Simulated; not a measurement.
# TlS, PBE: a self-consistent calculation at fixed positions

Program: an electronic-structure code (development build), plane waves with its own PAW datasets. The cell is a known structure type with other elements put in, at an estimated volume. It was generated, and needn't be a real material.

## Input

Lengths are in Å, energies in eV and positions fractional. Keys for the starting density, mixing and convergence are left out.

```yaml
crystal:
  lattice:
    - [0.0, 2.998616, 2.998616]
    - [2.998616, 0.0, 2.998616]
    - [2.998616, 2.998616, 0.0]
  atoms:
    - { symbol: Tl, position: [0.0, 0.0, 0.0] }
    - { symbol: S, position: [0.25, 0.25, 0.25] }
kpoints:
  mp_grid: { grid: [5, 5, 5], shift: [0.0, 0.0, 0.0] }
magnetization:
  spin_polarized: false
scf:
  occupations: { method: gaussian, width: 0.0693 }
  lower_state_search: "off"
hamiltonian:
  pseudopotentials: { kind: paw }
  xc: pbe
basis:
  ecutwfc: 420
```

## Result

- Free energy: -12345.9555 eV per cell, -6172.9777 eV per atom (its zero depends on the PAW datasets)
- Energy extrapolated to zero smearing: -12345.9487 eV per cell
- Valence electrons: 19
- k-points at the start of the run: 10
- Spin: not polarised

Electrons near each atom are the smooth valence density's integral over a sphere (radii in Å: Tl 1.40, S 1.32). The spheres may overlap, only waves up to 11 Å⁻¹ are summed, and the values aren't ionic charges.

| Atom | Electrons |
|---|---|
| Tl 1 | 11.37 |
| S 2 | 5.35 |

Long-wave Fourier components of the smooth valence density, as its integral over the cell times exp(-iG·r), in electrons:

| h k l | d, Å | Re | Im |
|---|---|---|---|
| 0 1 0 | 3.462 | 7.92 | -3.28 |
| 1 0 0 | 3.462 | 7.92 | -3.28 |
| 0 0 1 | 3.462 | 7.92 | -3.28 |
| 1 1 1 | 3.462 | 7.92 | 3.28 |
| 0 1 1 | 2.999 | 4.30 | 0.00 |
| 1 0 1 | 2.999 | 4.30 | 0.00 |
| 1 1 0 | 2.999 | 4.30 | 0.00 |
| 1 -1 0 | 2.120 | 5.30 | 0.00 |
| 0 1 -1 | 2.120 | 5.30 | 0.00 |
| 1 0 -1 | 2.120 | 5.30 | 0.00 |
| 1 1 2 | 2.120 | 5.30 | 0.00 |
| 1 2 1 | 2.120 | 5.30 | 0.00 |
| 2 1 1 | 2.120 | 5.30 | 0.00 |
| 1 -1 1 | 1.808 | 3.08 | -0.44 |

This state isn't known to be the ground state.
